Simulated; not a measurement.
# O2, a composed functional: a self-consistent calculation at fixed positions

Program: an electronic-structure code (development build), plane waves with its own PAW datasets. The system is an isolated atom, molecule or cluster in a periodic box.

## Input

Lengths are in Å, energies in eV and positions fractional. Keys for the starting density, mixing and convergence are left out.

```yaml
crystal:
  lattice:
    - [9.430169, 0.0, 0.0]
    - [0.0, 10.218859, 0.0]
    - [0.0, 0.0, 10.324997]
  atoms:
    - { symbol: O, position: [0.614598, 0.636487, 0.584743] }
    - { symbol: O, position: [0.734196, 0.61081, 0.570241] }
kpoints:
  mp_grid: { grid: [1, 1, 1], shift: [0.0, 0.0, 0.0] }
magnetization:
  spin_polarized: false
scf:
  occupations: { method: fermi_dirac }
  lower_state_search: "off"
hamiltonian:
  pseudopotentials: { kind: paw }
  xc: { exchange: { rpw86: 0.81, pbe: 0.19 }, correlation: pbe }
basis:
  ecutwfc: 420
```

## Result

- Free energy: -1138.1637 eV per cell, -569.0819 eV per atom (its zero depends on the PAW datasets)
- Energy extrapolated to zero smearing: -1138.0251 eV per cell
- Valence electrons: 12
- k-points at the start of the run: 1
- Spin: not polarised

Electrons near each atom are the smooth valence density's integral over a sphere (radii in Å: O 0.95). The spheres may overlap, only waves up to 11 Å⁻¹ are summed, and the values aren't ionic charges.

| Atom | Electrons |
|---|---|
| O 1 | 6.03 |
| O 2 | 6.03 |

Long-wave Fourier components of the smooth valence density, as its integral over the cell times exp(-iG·r), in electrons:

| h k l | d, Å | Re | Im |
|---|---|---|---|
| 0 0 1 | 10.325 | -10.3 | 5.43 |
| 0 1 0 | 10.219 | -8.25 | 8.11 |
| 1 0 0 | 9.430 | -4.90 | 9.53 |
| 0 1 1 | 7.263 | 3.37 | -10.6 |
| 0 1 -1 | 7.263 | 10.8 | -3.22 |
| 1 0 1 | 6.963 | -0.12 | -10.6 |
| 1 0 -1 | 6.963 | 8.35 | -5.82 |
| 1 1 0 | 6.930 | -3.18 | -10.2 |
| 1 -1 0 | 6.930 | 9.50 | -3.14 |
| 1 1 1 | 5.754 | 7.45 | 7.40 |
| 1 1 -1 | 5.754 | -1.88 | 10.0 |
| 1 -1 1 | 5.754 | -6.86 | 7.15 |
| 1 -1 -1 | 5.754 | -9.33 | -1.58 |
| 0 0 2 | 5.162 | 5.93 | -8.72 |

This state isn't known to be the ground state.
